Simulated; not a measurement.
# Lu6O18C9, r2SCAN: a self-consistent calculation at fixed positions

Program: an electronic-structure code (development build), plane waves with its own PAW datasets. The cell is a slab in vacuum. It was generated, and needn't be a real material.

## Input

Lengths are in Å, energies in eV and positions fractional. Keys for the starting density, mixing and convergence are left out.

```yaml
crystal:
  lattice:
    - [5.944686, 0.0, 0.0]
    - [2.753517, 5.296379, 0.0]
    - [0.0, 0.0, 24.457082]
  atoms:
    - { symbol: Lu, position: [0.45861, 0.486039, 0.190175] }
    - { symbol: Lu, position: [0.769145, 0.809759, 0.391542] }
    - { symbol: Lu, position: [0.085997, 0.12978, 0.597792] }
    - { symbol: Lu, position: [0.009109, 0.019736, 0.119101] }
    - { symbol: Lu, position: [0.32754, 0.34977, 0.325919] }
    - { symbol: Lu, position: [0.628573, 0.684984, 0.527799] }
    - { symbol: O, position: [0.600545, 0.195427, 0.11839] }
    - { symbol: O, position: [0.903009, 0.514411, 0.325552] }
    - { symbol: O, position: [0.214208, 0.858864, 0.52759] }
    - { symbol: O, position: [0.063999, 0.651425, 0.15727] }
    - { symbol: O, position: [0.372693, 0.99074, 0.359786] }
    - { symbol: O, position: [0.681779, 0.311687, 0.56587] }
    - { symbol: O, position: [0.076434, 0.865681, 0.035282] }
    - { symbol: O, position: [0.379582, 0.20186, 0.237554] }
    - { symbol: O, position: [0.692771, 0.529553, 0.443777] }
    - { symbol: O, position: [0.825955, 0.425218, 0.152802] }
    - { symbol: O, position: [0.127888, 0.757681, 0.356268] }
    - { symbol: O, position: [0.462026, 0.081882, 0.559067] }
    - { symbol: O, position: [0.298736, 0.100608, 0.069912] }
    - { symbol: O, position: [0.608074, 0.434649, 0.276364] }
    - { symbol: O, position: [0.912481, 0.764361, 0.481047] }
    - { symbol: O, position: [0.296826, 0.890695, 0.19423] }
    - { symbol: O, position: [0.597103, 0.220863, 0.393602] }
    - { symbol: O, position: [0.903135, 0.55493, 0.59978] }
    - { symbol: C, position: [0.024802, 0.718984, 0.013028] }
    - { symbol: C, position: [0.331901, 0.06, 0.215638] }
    - { symbol: C, position: [0.658677, 0.368012, 0.416118] }
    - { symbol: C, position: [0.450847, 0.151473, 0.0956] }
    - { symbol: C, position: [0.750374, 0.480052, 0.299589] }
    - { symbol: C, position: [0.069702, 0.804631, 0.499887] }
    - { symbol: C, position: [0.943311, 0.53999, 0.153707] }
    - { symbol: C, position: [0.251469, 0.870363, 0.357916] }
    - { symbol: C, position: [0.565406, 0.197204, 0.563492] }
kpoints:
  mp_grid: { grid: [4, 4, 1], shift: [0.5, 0.0, 0.0] }
magnetization:
  spin_polarized: false
scf:
  occupations: { method: fermi_dirac }
  lower_state_search: "off"
hamiltonian:
  pseudopotentials: { kind: paw }
  xc: r2scan
basis:
  ecutwfc: 500
```

## Result

- Free energy: -100929.2049 eV per cell, -3058.4608 eV per atom (its zero depends on the PAW datasets)
- Energy extrapolated to zero smearing: -100928.8546 eV per cell
- Valence electrons: 294
- k-points at the start of the run: 8
- Spin: not polarised

Electrons near each atom are the smooth valence density's integral over a sphere (radii in Å: Lu 1.40, O 0.95, C 1.06). The spheres may overlap, only waves up to 11 Å⁻¹ are summed, and the values aren't ionic charges.

| Atom | Electrons |
|---|---|
| Lu 1 | 23.14 |
| Lu 2 | 23.11 |
| Lu 3 | 22.89 |
| Lu 4 | 23.05 |
| Lu 5 | 23.13 |
| Lu 6 | 23.09 |
| O 7 | 6.15 |
| O 8 | 6.10 |
| O 9 | 6.04 |
| O 10 | 6.13 |
| O 11 | 6.06 |
| O 12 | 6.12 |
| O 13 | 6.03 |
| O 14 | 6.19 |
| O 15 | 5.99 |
| O 16 | 6.12 |
| O 17 | 6.10 |
| O 18 | 6.24 |
| O 19 | 5.92 |
| O 20 | 6.18 |
| O 21 | 6.15 |
| O 22 | 6.04 |
| O 23 | 6.09 |
| O 24 | 5.56 |
| C 25 | 4.46 |
| C 26 | 5.85 |
| C 27 | 5.33 |
| C 28 | 5.59 |
| C 29 | 5.97 |
| C 30 | 5.70 |
| C 31 | 5.89 |
| C 32 | 5.57 |
| C 33 | 6.24 |

Long-wave Fourier components of the smooth valence density, as its integral over the cell times exp(-iG·r), in electrons:

| h k l | d, Å | Re | Im |
|---|---|---|---|
| 0 0 1 | 24.457 | -76.8 | -123 |
| 0 0 2 | 12.229 | 21.4 | -46.4 |
| 0 0 3 | 8.152 | -27.2 | 6.03 |
| 0 0 4 | 6.114 | -60.3 | -41.3 |
| 0 1 0 | 5.296 | 0.95 | 1.79 |
| 1 0 0 | 5.274 | -5.66 | 0.07 |
| 0 1 1 | 5.176 | 6.96 | 1.62 |
| 0 1 -1 | 5.176 | 14.6 | -42.0 |
| 1 0 1 | 5.156 | 6.02 | -7.14 |
| 1 0 -1 | 5.156 | 30.4 | -57.6 |
| 1 1 0 | 5.092 | 8.68 | -6.55 |
| 1 1 1 | 4.985 | 71.3 | 12.1 |
| 1 1 -1 | 4.985 | 2.16 | 32.8 |
| 0 0 5 | 4.891 | 24.5 | 78.5 |

This state isn't known to be the ground state.
